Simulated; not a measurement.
# Li4Si2Ba2, a composed functional: a self-consistent calculation at fixed positions

Program: an electronic-structure code (development build), plane waves with its own PAW datasets. The cell is strained, with displaced atoms. It was generated, and needn't be a real material.

## Input

Lengths are in Å, energies in eV and positions fractional. Keys for the starting density, mixing and convergence are left out.

```yaml
crystal:
  lattice:
    - [4.718344, -0.024251, 0.034966]
    - [-0.034534, 6.665694, -0.052299]
    - [0.046105, -0.048425, 6.017663]
  atoms:
    - { symbol: Li, position: [0.997866, 0.225719, 0.607814] }
    - { symbol: Li, position: [0.007358, 0.77155, 0.588215] }
    - { symbol: Li, position: [0.505151, 0.263233, 0.407666] }
    - { symbol: Li, position: [0.510018, 0.733372, 0.417495] }
    - { symbol: Si, position: [0.984154, 0.518603, 0.294403] }
    - { symbol: Si, position: [0.484203, 0.00266, 0.678368] }
    - { symbol: Ba, position: [0.003162, 0.993838, 0.107874] }
    - { symbol: Ba, position: [0.462376, 0.488649, 0.91226] }
kpoints:
  mp_grid: { grid: [4, 3, 3], shift: [0.0, 0.5, 0.5] }
magnetization:
  spin_polarized: false
scf:
  occupations: { method: methfessel_paxton, width: 0.0297 }
  lower_state_search: "off"
hamiltonian:
  pseudopotentials: { kind: paw }
  xc: { exchange: { rpbe: 0.37, pbe: 0.63 }, correlation: lyp }
basis:
  ecutwfc: 420
```

## Result

- Free energy: -13993.3647 eV per cell, -1749.1706 eV per atom (its zero depends on the PAW datasets)
- Energy extrapolated to zero smearing: -13993.3647 eV per cell
- Valence electrons: 40
- k-points at the start of the run: 19
- Spin: not polarised

Electrons near each atom are the smooth valence density's integral over a sphere (radii in Å: Li 1.40, Si 1.40, Ba 1.40). The spheres may overlap, only waves up to 11 Å⁻¹ are summed, and the values aren't ionic charges.

| Atom | Electrons |
|---|---|
| Li 1 | 2.69 |
| Li 2 | 2.79 |
| Li 3 | 2.77 |
| Li 4 | 2.84 |
| Si 5 | 3.19 |
| Si 6 | 3.21 |
| Ba 7 | 7.38 |
| Ba 8 | 7.39 |

Long-wave Fourier components of the smooth valence density, as the integral over the cell of the density times exp(-iG·r), in electrons:

| h k l | d, Å | Re | Im |
|---|---|---|---|
| 0 1 0 | 6.665 | 0.29 | 0.09 |
| 0 0 1 | 6.017 | 1.08 | -0.67 |
| 1 0 0 | 4.718 | 0.15 | -1.41 |
| 0 1 -1 | 4.502 | -1.84 | 0.87 |
| 0 1 1 | 4.431 | -0.21 | -1.84 |
| 1 -1 0 | 3.869 | 6.83 | -0.20 |
| 1 1 0 | 3.832 | 6.71 | 1.42 |
| 1 0 1 | 3.740 | 1.29 | -5.71 |
| 1 0 -1 | 3.686 | -0.76 | 3.33 |
| 0 2 0 | 3.332 | 3.50 | 0.32 |
| 1 -1 1 | 3.287 | 5.87 | 0.34 |
| 1 1 1 | 3.237 | 6.27 | 0.86 |
| 1 1 -1 | 3.228 | 6.52 | 1.22 |
| 1 -1 -1 | 3.223 | 7.40 | 0.94 |

This state isn't known to be the ground state.
